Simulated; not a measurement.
# Rh4Y2, RPBE with spin-orbit coupling: a self-consistent calculation at fixed positions

Program: an electronic-structure code (development build), plane waves with its own PAW datasets. The cell is strained, with displaced atoms. It was generated, and needn't be a real material.

## Input

Lengths are in Å, energies in eV and positions fractional. Keys for the starting density, mixing and convergence are left out.

```yaml
crystal:
  lattice:
    - [0.040081, 3.875771, 3.878179]
    - [3.801522, 0.026438, 3.891822]
    - [3.839043, 3.926934, -0.011082]
  atoms:
    - { symbol: Rh, position: [0.612892, 0.626086, 0.627541] }
    - { symbol: Rh, position: [0.098714, 0.635175, 0.626908] }
    - { symbol: Rh, position: [0.629465, 0.626236, 0.112607] }
    - { symbol: Rh, position: [0.635048, 0.139124, 0.616397] }
    - { symbol: "Y", position: [0.992748, 0.010159, 0.998803] }
    - { symbol: "Y", position: [0.264242, 0.247293, 0.233761] }
kpoints:
  mp_grid: { grid: [4, 4, 4], shift: [0.0, 0.5, 0.5] }
magnetization:
  noncollinear: true
  spin_orbit: true
scf:
  occupations: { method: cold, width: 0.0928 }
hamiltonian:
  pseudopotentials: { kind: paw_fr }
  xc: rpbe
basis:
  ecutwfc: 420
```

## Result

- Free energy: -33365.2185 eV per cell, -5560.8697 eV per atom (its zero depends on the PAW datasets)
- Energy extrapolated to zero smearing: -33365.2200 eV per cell
- Valence electrons: 90
- k-points at the start of the run: 32
- Spin: spinor wavefunctions, with every site's spin moment under 0.01 μB

Electrons near each atom are the smooth valence density's integral over a sphere (radii in Å: Rh 1.40, Y 1.40). The spheres may overlap, only waves up to 11 Å⁻¹ are summed, and the values aren't ionic charges.

| Atom | Electrons |
|---|---|
| Rh 1 | 16.23 |
| Rh 2 | 16.25 |
| Rh 3 | 16.24 |
| Rh 4 | 16.25 |
| Y 5 | 8.86 |
| Y 6 | 8.85 |

Long-wave Fourier components of the smooth valence density, as its integral over the cell times exp(-iG·r), in electrons:

| h k l | d, Å | Re | Im |
|---|---|---|---|
| 0 0 1 | 4.494 | -10.6 | 12.5 |
| 1 1 1 | 4.478 | -12.2 | -11.7 |
| 0 1 0 | 4.436 | -11.8 | 11.3 |
| 1 0 0 | 4.415 | -10.9 | 14.0 |
| 1 1 0 | 3.890 | 1.10 | 0.18 |
| 1 0 1 | 3.888 | -1.95 | 0.13 |
| 0 1 1 | 3.800 | -1.66 | -1.16 |
| 0 1 -1 | 2.759 | 9.42 | 1.11 |
| 1 1 2 | 2.745 | 9.23 | -0.63 |
| 2 1 1 | 2.741 | 9.52 | -5.34 |
| 1 2 1 | 2.719 | 9.28 | 1.83 |
| 1 0 -1 | 2.717 | 9.12 | -1.64 |
| 1 -1 0 | 2.690 | 9.17 | -1.84 |
| 1 0 2 | 2.357 | 14.7 | 16.3 |

This state isn't known to be the ground state.
